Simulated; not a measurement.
# O6Sr, r2SCAN: a self-consistent calculation at fixed positions

Program: an electronic-structure code (development build), plane waves with its own PAW datasets. The system is an isolated atom, molecule or cluster in a periodic box.

## Input

Lengths are in Å, energies in eV and positions fractional. Keys for the starting density, mixing and convergence are left out.

```yaml
crystal:
  lattice:
    - [15.800217, 0.0, 0.0]
    - [0.0, 15.800217, 0.0]
    - [0.0, 0.0, 15.800217]
  atoms:
    - { symbol: O, position: [0.365623297, 0.581653489, 0.515615726] }
    - { symbol: O, position: [0.365623297, 0.418346511, 0.515615726] }
    - { symbol: Sr, position: [0.5, 0.5, 0.5] }
    - { symbol: O, position: [0.635414322, 0.4278225, 0.515615726] }
    - { symbol: O, position: [0.471177849, 0.581653489, 0.367505834] }
    - { symbol: O, position: [0.471177849, 0.418346511, 0.367505834] }
    - { symbol: O, position: [0.635414322, 0.5721775, 0.515615726] }
kpoints:
  mp_grid: { grid: [1, 1, 1], shift: [0.0, 0.0, 0.0] }
magnetization:
  spin_polarized: false
scf:
  occupations: { method: gaussian, width: 0.1922 }
  lower_state_search: "off"
hamiltonian:
  pseudopotentials: { kind: paw }
  xc: r2scan
basis:
  ecutwfc: 500
```

## Result

- Free energy: -6936.0658 eV per cell, -990.8665 eV per atom (its zero depends on the PAW datasets)
- Energy extrapolated to zero smearing: -6935.8648 eV per cell
- Valence electrons: 46
- k-points at the start of the run: 1
- Spin: not polarised

Electrons near each atom are the smooth valence density's integral over a sphere (radii in Å: O 0.95, Sr 1.40). The spheres may overlap, only waves up to 11 Å⁻¹ are summed, and the values aren't ionic charges.

| Atom | Electrons |
|---|---|
| O 1 | 5.12 |
| O 2 | 5.12 |
| Sr 3 | 8.10 |
| O 4 | 5.15 |
| O 5 | 5.12 |
| O 6 | 5.12 |
| O 7 | 5.15 |

Long-wave Fourier components of the smooth valence density, as its integral over the cell times exp(-iG·r), in electrons:

| h k l | d, Å | Re | Im |
|---|---|---|---|
| 0 0 1 | 15.800 | -41.1 | -6.63 |
| 0 1 0 | 15.800 | -40.9 | 0.00 |
| 1 0 0 | 15.800 | -36.8 | -2.12 |
| 0 1 1 | 11.172 | 36.7 | 5.67 |
| 0 1 -1 | 11.172 | 36.7 | -5.67 |
| 1 0 1 | 11.172 | 30.6 | 8.56 |
| 1 0 -1 | 11.172 | 33.9 | -5.79 |
| 1 1 0 | 11.172 | 32.9 | 1.58 |
| 1 -1 0 | 11.172 | 32.9 | 1.58 |
| 1 1 1 | 9.122 | -27.5 | -7.10 |
| 1 1 -1 | 9.122 | -30.4 | 5.21 |
| 1 -1 1 | 9.122 | -27.5 | -7.10 |
| 1 -1 -1 | 9.122 | -30.4 | 5.21 |
| 0 0 2 | 7.900 | 29.9 | 7.07 |

This state isn't known to be the ground state.
